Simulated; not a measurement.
# Y2Ge2K2S8, r2SCAN: a self-consistent calculation at fixed positions

Program: an electronic-structure code (development build), plane waves with its own PAW datasets. The cell matches entry 1563693 of the Crystallography Open Database, at 0.991 times its volume per atom.

## Input

Lengths are in Å, energies in eV and positions fractional. Keys for the starting density, mixing and convergence are left out.

```yaml
crystal:
  lattice:
    - [6.40953169, 0.0, 0.0]
    - [0.0, 6.62191972, 0.0]
    - [-2.66358519, 0.0, 8.16371721]
  atoms:
    - { symbol: "Y", position: [0.23042, 0.48217, 0.55148] }
    - { symbol: "Y", position: [0.76958, 0.98217, 0.44852] }
    - { symbol: Ge, position: [0.77893, 0.51702, 0.67611] }
    - { symbol: Ge, position: [0.22107, 0.01702, 0.32389] }
    - { symbol: K, position: [0.26569, 0.5009, 0.06317] }
    - { symbol: K, position: [0.73431, 0.0009, 0.93683] }
    - { symbol: S, position: [0.5771, 0.5186, 0.83662] }
    - { symbol: S, position: [0.4229, 0.0186, 0.16338] }
    - { symbol: S, position: [0.0282, 0.75584, 0.7201] }
    - { symbol: S, position: [0.9718, 0.25584, 0.2799] }
    - { symbol: S, position: [0.9861, 0.24658, 0.70269] }
    - { symbol: S, position: [0.0139, 0.74658, 0.29731] }
    - { symbol: S, position: [0.56673, 0.5804, 0.42636] }
    - { symbol: S, position: [0.43327, 0.0804, 0.57364] }
kpoints:
  mp_grid: { grid: [3, 3, 3], shift: [0.5, 0.5, 0.0] }
magnetization:
  spin_polarized: false
scf:
  occupations: { method: cold, width: 0.075 }
  lower_state_search: "off"
hamiltonian:
  pseudopotentials: { kind: paw }
  xc: r2scan
basis:
  ecutwfc: 500
```

## Result

- Free energy: -26677.2173 eV per cell, -1905.5155 eV per atom (its zero depends on the PAW datasets)
- Energy extrapolated to zero smearing: -26677.2173 eV per cell
- Valence electrons: 116
- k-points at the start of the run: 10
- Spin: not polarised

Electrons near each atom are the smooth valence density's integral over a sphere (radii in Å: Y 1.40, Ge 1.40, K 1.40, S 1.32). The spheres may overlap, only waves up to 11 Å⁻¹ are summed, and the values aren't ionic charges.

| Atom | Electrons |
|---|---|
| Y 1 | 8.75 |
| Y 2 | 8.75 |
| Ge 3 | 13.57 |
| Ge 4 | 13.57 |
| K 5 | 7.81 |
| K 6 | 7.81 |
| S 7 | 5.43 |
| S 8 | 5.43 |
| S 9 | 5.44 |
| S 10 | 5.44 |
| S 11 | 5.46 |
| S 12 | 5.46 |
| S 13 | 5.45 |
| S 14 | 5.45 |

Long-wave Fourier components of the smooth valence density, as its integral over the cell times exp(-iG·r), in electrons:

| h k l | d, Å | Re | Im |
|---|---|---|---|
| 0 0 1 | 8.164 | -24.3 | 0.00 |
| 1 0 0 | 6.093 | 6.89 | 0.00 |
| 1 0 -1 | 5.825 | 16.7 | 0.00 |
| 0 1 1 | 5.143 | -0.86 | -24.6 |
| 0 1 -1 | 5.143 | 0.86 | 24.6 |
| 1 1 0 | 4.484 | -3.87 | -1.63 |
| 1 -1 0 | 4.484 | 3.87 | -1.63 |
| 1 1 -1 | 4.374 | 4.75 | 9.82 |
| 1 -1 -1 | 4.374 | -4.75 | 9.82 |
| 1 0 1 | 4.287 | -26.8 | 0.00 |
| 0 0 2 | 4.082 | -6.18 | 0.00 |
| 1 0 -2 | 4.016 | -10.9 | 0.00 |
| 1 1 1 | 3.599 | 1.89 | 7.47 |
| 1 -1 1 | 3.599 | -1.89 | 7.47 |

This state isn't known to be the ground state.
